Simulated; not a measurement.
# Mo4O12, PBE: a self-consistent calculation at fixed positions

Program: an electronic-structure code (development build), plane waves with its own PAW datasets. The cell matches entry 9014282 of the Crystallography Open Database, at 1.028 times its volume per atom.

## Input

Lengths are in Å, energies in eV and positions fractional. Keys for the starting density, mixing and convergence are left out.

```yaml
crystal:
  lattice:
    - [3.99964059, 0.0, 0.0]
    - [0.0, 13.98380447, 0.0]
    - [0.0, 0.0, 3.73076397]
  atoms:
    - { symbol: Mo, position: [0.08669, 0.10164, 0.25], spin: 2.0 }
    - { symbol: Mo, position: [0.91331, 0.89836, 0.75], spin: 2.0 }
    - { symbol: Mo, position: [0.58669, 0.39836, 0.75], spin: 2.0 }
    - { symbol: Mo, position: [0.41331, 0.60164, 0.25], spin: 2.0 }
    - { symbol: O, position: [0.4994, 0.43513, 0.25] }
    - { symbol: O, position: [0.5006, 0.56487, 0.75] }
    - { symbol: O, position: [0.9994, 0.06487, 0.75] }
    - { symbol: O, position: [0.0006, 0.93513, 0.25] }
    - { symbol: O, position: [0.5212, 0.08657, 0.25] }
    - { symbol: O, position: [0.4788, 0.91343, 0.75] }
    - { symbol: O, position: [0.0212, 0.41343, 0.75] }
    - { symbol: O, position: [0.9788, 0.58657, 0.25] }
    - { symbol: O, position: [0.0373, 0.2214, 0.25] }
    - { symbol: O, position: [0.9627, 0.7786, 0.75] }
    - { symbol: O, position: [0.5373, 0.2786, 0.75] }
    - { symbol: O, position: [0.4627, 0.7214, 0.25] }
kpoints:
  mp_grid: { grid: [5, 2, 5], shift: [0.0, 0.5, 0.0] }
magnetization:
  spin_polarized: true
scf:
  occupations: { method: fermi_dirac }
hamiltonian:
  pseudopotentials: { kind: paw }
  xc: pbe
basis:
  ecutwfc: 420
```

## Result

- Free energy: -26634.0889 eV per cell, -1664.6306 eV per atom (its zero depends on the PAW datasets)
- Energy extrapolated to zero smearing: -26634.0889 eV per cell
- Valence electrons: 128
- k-points at the start of the run: 9
- Spin: collinear, with every site's spin moment under 0.01 μB

Electrons near each atom are the smooth valence density's integral over a sphere (radii in Å: Mo 1.40, O 0.95). The spheres may overlap, only waves up to 11 Å⁻¹ are summed, and the values aren't ionic charges.

| Atom | Electrons |
|---|---|
| Mo 1 | 13.96 |
| Mo 2 | 13.96 |
| Mo 3 | 13.96 |
| Mo 4 | 13.96 |
| O 5 | 5.76 |
| O 6 | 5.76 |
| O 7 | 5.76 |
| O 8 | 5.76 |
| O 9 | 5.72 |
| O 10 | 5.72 |
| O 11 | 5.72 |
| O 12 | 5.72 |
| O 13 | 5.69 |
| O 14 | 5.69 |
| O 15 | 5.69 |
| O 16 | 5.69 |

Long-wave Fourier components of the smooth valence density, as its integral over the cell times exp(-iG·r), in electrons:

| h k l | d, Å | Re | Im |
|---|---|---|---|
| 0 2 0 | 6.992 | 18.8 | 0.00 |
| 1 1 0 | 3.845 | 29.9 | 0.00 |
| 1 -1 0 | 3.845 | 29.9 | 0.00 |
| 0 4 0 | 3.496 | -26.1 | 0.00 |
| 1 2 0 | 3.472 | -16.2 | 0.00 |
| 1 -2 0 | 3.472 | 16.2 | 0.00 |
| 0 2 1 | 3.292 | -40.7 | 0.00 |
| 0 2 -1 | 3.292 | 40.7 | 0.00 |
| 1 3 0 | 3.035 | -10.6 | 0.00 |
| 1 -3 0 | 3.035 | -10.6 | 0.00 |
| 1 0 1 | 2.728 | -16.0 | 0.00 |
| 1 0 -1 | 2.728 | 16.0 | 0.00 |
| 1 1 1 | 2.678 | -14.1 | 0.00 |
| 1 1 -1 | 2.678 | 14.1 | 0.00 |

This state isn't known to be the ground state.
